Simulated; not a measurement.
# KCrS2, a composed functional: a self-consistent calculation at fixed positions

Program: an electronic-structure code (development build), plane waves with its own PAW datasets. The cell is a known structure type with other elements put in, at an estimated volume. It was generated, and needn't be a real material.

## Input

Lengths are in Å, energies in eV and positions fractional. Keys for the starting density, mixing and convergence are left out.

```yaml
crystal:
  lattice:
    - [3.84804762, 0.0, 0.0]
    - [-1.92402432, 3.33251544, 0.0]
    - [-1.92402432, 1.11083848, 6.98494115]
  atoms:
    - { symbol: K, position: [0.5, 0.5, 0.5] }
    - { symbol: Cr, position: [0.0, 0.0, 0.0], spin: 3.0 }
    - { symbol: S, position: [0.2667, 0.7333, 0.8001] }
    - { symbol: S, position: [0.7333, 0.2667, 0.1999] }
kpoints:
  mp_grid: { grid: [3, 3, 2], shift: [0, 0, 0] }
magnetization:
  spin_polarized: true
scf:
  occupations: { method: fermi_dirac }
hamiltonian:
  pseudopotentials: { kind: paw }
  xc: { preset: r2scan0, exx: 0.199 }
basis:
  ecutwfc: 500
```

## Result

The hybrid ran on the mesh above. Its free energy and density were then corrected to a 6×6×3 mesh, by adding the change that an r2SCAN run showed between the two meshes.

- Free energy: -6739.8486 eV per cell, -1684.9622 eV per atom (its zero depends on the PAW datasets)
- Valence electrons: 35
- k-points at the start of the run: 8
- Spin: collinear
- Total spin moment of the cell: about 3.0 μB

Electrons near each atom are the smooth valence density's integral over a sphere (radii in Å: K 1.40, Cr 1.40, S 1.32). The spheres may overlap, only waves up to 11 Å⁻¹ are summed, and the values aren't ionic charges. The spin moments are the program's own, from other spheres that don't overlap.

| Atom | Electrons | Spin moment, μB |
|---|---|---|
| K 1 | 7.89 | -0.01 |
| Cr 2 | 12.74 | 3.19 |
| S 3 | 5.32 | -0.19 |
| S 4 | 5.32 | -0.19 |

Long-wave Fourier components of the smooth valence density, as its integral over the cell times exp(-iG·r), in electrons:

| h k l | d, Å | Re | Im |
|---|---|---|---|
| 0 0 1 | 6.985 | 8.15 | 0.00 |
| 0 0 2 | 3.493 | 10.3 | 0.00 |
| 1 -1 -1 | 3.291 | 3.65 | 0.00 |
| 0 1 0 | 3.291 | 3.65 | 0.00 |
| 1 0 0 | 3.291 | 3.65 | 0.00 |
| 0 1 1 | 3.176 | 9.15 | 0.00 |
| 1 0 -1 | 3.176 | 9.15 | 0.00 |
| 1 -1 0 | 3.176 | 9.15 | 0.00 |
| 0 1 -1 | 2.812 | 17.9 | 0.00 |
| 1 0 1 | 2.812 | 17.9 | 0.00 |
| 1 -1 -2 | 2.812 | 17.9 | 0.00 |
| 0 1 2 | 2.608 | 2.06 | 0.00 |
| 1 0 -2 | 2.608 | 2.06 | 0.00 |
| 1 -1 1 | 2.608 | 2.06 | 0.00 |

This state isn't known to be the ground state. A hybrid can settle in a wrong state on a partly filled d or f shell, so these values are doubtful.
